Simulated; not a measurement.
# Cu2V4O8, a composed functional: a self-consistent calculation at fixed positions

Program: an electronic-structure code (development build), plane waves with its own PAW datasets. The cell is a known structure type with other elements put in, at an estimated volume. It was generated, and needn't be a real material.

## Input

Lengths are in Å, energies in eV and positions fractional. Keys for the starting density, mixing and convergence are left out.

```yaml
crystal:
  lattice:
    - [0.0, 4.15644639, 4.15644639]
    - [4.15644639, 0.0, 4.15644639]
    - [4.15644639, 4.15644639, 0.0]
  atoms:
    - { symbol: Cu, position: [0.0, 0.0, 0.0] }
    - { symbol: Cu, position: [0.25, 0.25, 0.25] }
    - { symbol: V, position: [0.625, 0.625, 0.625] }
    - { symbol: V, position: [0.125, 0.625, 0.625] }
    - { symbol: V, position: [0.625, 0.625, 0.125] }
    - { symbol: V, position: [0.625, 0.125, 0.625] }
    - { symbol: O, position: [0.394, 0.394, 0.394] }
    - { symbol: O, position: [0.432, 0.856, 0.856] }
    - { symbol: O, position: [0.394, 0.394, 0.818] }
    - { symbol: O, position: [0.856, 0.432, 0.856] }
    - { symbol: O, position: [0.818, 0.394, 0.394] }
    - { symbol: O, position: [0.856, 0.856, 0.856] }
    - { symbol: O, position: [0.394, 0.818, 0.394] }
    - { symbol: O, position: [0.856, 0.856, 0.432] }
kpoints:
  mp_grid: { grid: [4, 4, 4], shift: [0.0, 0.0, 0.0] }
magnetization:
  spin_polarized: false
scf:
  occupations: { method: fermi_dirac }
  lower_state_search: "off"
hamiltonian:
  pseudopotentials: { kind: paw }
  xc: { exchange: r2scan, correlation: pbe }
basis:
  ecutwfc: 500
```

## Result

- Free energy: -29484.4895 eV per cell, -2106.0350 eV per atom (its zero depends on the PAW datasets)
- Energy extrapolated to zero smearing: -29484.2639 eV per cell
- Valence electrons: 138
- k-points at the start of the run: 8
- Spin: not polarised

Electrons near each atom are the smooth valence density's integral over a sphere (radii in Å: Cu 1.40, V 1.40, O 0.95). The spheres may overlap, only waves up to 11 Å⁻¹ are summed, and the values aren't ionic charges.

| Atom | Electrons |
|---|---|
| Cu 1 | 18.52 |
| Cu 2 | 18.52 |
| V 3 | 13.41 |
| V 4 | 13.41 |
| V 5 | 13.41 |
| V 6 | 13.41 |
| O 7 | 5.85 |
| O 8 | 5.85 |
| O 9 | 5.85 |
| O 10 | 5.85 |
| O 11 | 5.85 |
| O 12 | 5.85 |
| O 13 | 5.85 |
| O 14 | 5.85 |

Long-wave Fourier components of the smooth valence density, as its integral over the cell times exp(-iG·r), in electrons:

| h k l | d, Å | Re | Im |
|---|---|---|---|
| 0 0 1 | 4.800 | -3.37 | 3.37 |
| 0 1 0 | 4.800 | -3.37 | 3.37 |
| 1 0 0 | 4.800 | -3.37 | 3.37 |
| 1 1 1 | 4.800 | -3.37 | -3.37 |
| 0 1 -1 | 2.939 | 30.9 | 0.00 |
| 1 0 -1 | 2.939 | 30.9 | 0.00 |
| 1 1 2 | 2.939 | 30.9 | 0.00 |
| 1 2 1 | 2.939 | 30.9 | 0.00 |
| 1 -1 0 | 2.939 | 30.9 | 0.00 |
| 2 1 1 | 2.939 | 30.9 | 0.00 |
| 0 1 2 | 2.506 | 22.0 | 22.0 |
| 0 2 1 | 2.506 | 22.0 | 22.0 |
| 1 0 2 | 2.506 | 22.0 | 22.0 |
| 1 1 -1 | 2.506 | 22.0 | -22.0 |

This state isn't known to be the ground state.
